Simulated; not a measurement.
# Sn8Ru2Li2, PBE: a self-consistent calculation at fixed positions

Program: an electronic-structure code (development build), plane waves with its own PAW datasets. The cell matches entry 1536686 of the Crystallography Open Database, at 0.983 times its volume per atom.

## Input

Lengths are in Å, energies in eV and positions fractional. Keys for the starting density, mixing and convergence are left out.

```yaml
crystal:
  lattice:
    - [0.0, 6.589032, 0.0]
    - [6.589032, 0.0, 0.0]
    - [3.294516, 3.294516, -5.553657]
  atoms:
    - { symbol: Sn, position: [0.70283, 0.52337, 0.2738] }
    - { symbol: Sn, position: [0.52337, 0.02337, 0.2738] }
    - { symbol: Sn, position: [0.02337, 0.20283, 0.2738] }
    - { symbol: Sn, position: [0.20283, 0.70283, 0.2738] }
    - { symbol: Sn, position: [0.79717, 0.29717, 0.7262] }
    - { symbol: Sn, position: [0.97663, 0.79717, 0.7262] }
    - { symbol: Sn, position: [0.47663, 0.97663, 0.7262] }
    - { symbol: Sn, position: [0.29717, 0.47663, 0.7262] }
    - { symbol: Ru, position: [0.25, 0.25, 0.5] }
    - { symbol: Ru, position: [0.75, 0.75, 0.5] }
    - { symbol: Li, position: [0.0, 0.0, 0.0] }
    - { symbol: Li, position: [0.5, 0.5, 0.0] }
kpoints:
  mp_grid: { grid: [3, 3, 3], shift: [0.0, 0.0, 0.0] }
magnetization:
  spin_polarized: false
scf:
  occupations: { method: fermi_dirac }
  lower_state_search: "off"
hamiltonian:
  pseudopotentials: { kind: paw }
  xc: pbe
basis:
  ecutwfc: 420
```

## Result

- Free energy: -60363.2621 eV per cell, -5030.2718 eV per atom (its zero depends on the PAW datasets)
- Energy extrapolated to zero smearing: -60363.1914 eV per cell
- Valence electrons: 150
- k-points at the start of the run: 6
- Spin: not polarised

Electrons near each atom are the smooth valence density's integral over a sphere (radii in Å: Sn 1.40, Ru 1.40, Li 1.40). The spheres may overlap, only waves up to 11 Å⁻¹ are summed, and the values aren't ionic charges.

| Atom | Electrons |
|---|---|
| Sn 1 | 12.32 |
| Sn 2 | 12.32 |
| Sn 3 | 12.32 |
| Sn 4 | 12.32 |
| Sn 5 | 12.32 |
| Sn 6 | 12.32 |
| Sn 7 | 12.32 |
| Sn 8 | 12.32 |
| Ru 9 | 15.26 |
| Ru 10 | 15.26 |
| Li 11 | 2.92 |
| Li 12 | 2.92 |

Long-wave Fourier components of the smooth valence density, as its integral over the cell times exp(-iG·r), in electrons:

| h k l | d, Å | Re | Im |
|---|---|---|---|
| 0 0 1 | 5.554 | -36.3 | 0.00 |
| 1 1 1 | 4.659 | 5.69 | 0.00 |
| 1 -1 0 | 4.659 | 5.69 | 0.00 |
| 1 1 0 | 3.569 | -15.1 | 0.00 |
| 1 1 2 | 3.569 | -15.1 | 0.00 |
| 1 -1 1 | 3.569 | -15.1 | 0.00 |
| 1 -1 -1 | 3.569 | -15.1 | 0.00 |
| 0 2 1 | 3.295 | -5.05 | 0.00 |
| 2 0 1 | 3.295 | -5.05 | 0.00 |
| 1 2 1 | 2.848 | 31.0 | 0.00 |
| 1 2 2 | 2.848 | 31.0 | 0.00 |
| 1 -2 0 | 2.848 | -31.0 | 0.00 |
| 1 -2 -1 | 2.848 | -31.0 | 0.00 |
| 2 1 1 | 2.848 | -31.0 | 0.00 |

This state isn't known to be the ground state.
